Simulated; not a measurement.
# Co2O6BaPr, r2SCAN: a self-consistent calculation at fixed positions

Program: an electronic-structure code (development build), plane waves with its own PAW datasets. The cell is strained, with displaced atoms. It was generated, and needn't be a real material.

## Input

Lengths are in Å, energies in eV and positions fractional. Keys for the starting density, mixing and convergence are left out.

```yaml
crystal:
  lattice:
    - [3.96965, 0.012489, -0.007438]
    - [0.012489, 4.009455, -0.033952]
    - [-0.014525, -0.066298, 7.782019]
  atoms:
    - { symbol: Co, position: [0.503087, 0.512263, 0.257699] }
    - { symbol: Co, position: [0.488048, 0.518189, 0.764647] }
    - { symbol: O, position: [0.438726, 0.02022, 0.226988] }
    - { symbol: O, position: [0.003156, 0.523139, 0.223317] }
    - { symbol: O, position: [0.498828, 0.055621, 0.78117] }
    - { symbol: O, position: [0.99351, 0.510848, 0.758608] }
    - { symbol: Ba, position: [0.017164, 0.972003, 0.990246] }
    - { symbol: Pr, position: [0.992643, 0.991483, 0.491079] }
    - { symbol: O, position: [0.4872, 0.497109, 0.00852] }
    - { symbol: O, position: [0.483724, 0.525299, 0.523831] }
kpoints:
  mp_grid: { grid: [5, 5, 3], shift: [0.0, 0.5, 0.0] }
magnetization:
  spin_polarized: false
scf:
  occupations: { method: cold, width: 0.143 }
hamiltonian:
  pseudopotentials: { kind: paw }
  xc: r2scan
basis:
  ecutwfc: 500
```

## Result

- Free energy: -26588.7292 eV per cell, -2658.8729 eV per atom (its zero depends on the PAW datasets)
- Energy extrapolated to zero smearing: -26588.7199 eV per cell
- Valence electrons: 93
- k-points at the start of the run: 38
- Spin: not polarised

Electrons near each atom are the smooth valence density's integral over a sphere (radii in Å: Co 1.39, O 0.95, Ba 1.40, Pr 1.40). The spheres may overlap, only waves up to 11 Å⁻¹ are summed, and the values aren't ionic charges.

| Atom | Electrons |
|---|---|
| Co 1 | 16.96 |
| Co 2 | 17.42 |
| O 3 | 5.61 |
| O 4 | 5.62 |
| O 5 | 5.65 |
| O 6 | 5.64 |
| Ba 7 | 7.52 |
| Pr 8 | 10.08 |
| O 9 | 5.65 |
| O 10 | 5.65 |

Long-wave Fourier components of the smooth valence density, as the integral over the cell of the density times exp(-iG·r), in electrons:

| h k l | d, Å | Re | Im |
|---|---|---|---|
| 0 0 1 | 7.781 | 1.38 | 0.43 |
| 0 1 0 | 4.009 | -25.4 | 3.41 |
| 1 0 0 | 3.970 | -24.8 | -3.79 |
| 0 0 2 | 3.891 | -24.4 | 2.63 |
| 0 1 -1 | 3.589 | -3.16 | 0.21 |
| 1 0 -1 | 3.541 | -2.60 | -0.33 |
| 0 1 1 | 3.539 | -1.57 | -1.50 |
| 1 0 1 | 3.531 | -4.08 | -1.77 |
| 1 1 0 | 2.829 | 23.8 | 0.45 |
| 0 1 -2 | 2.816 | 23.3 | -0.44 |
| 1 -1 0 | 2.812 | 23.8 | -1.21 |
| 1 0 -2 | 2.784 | 23.0 | 3.43 |
| 1 0 2 | 2.773 | 22.0 | -0.91 |
| 0 1 2 | 2.769 | 23.6 | 0.66 |

This state isn't known to be the ground state. Spin polarisation was switched off, and a magnetic state may lie much lower.
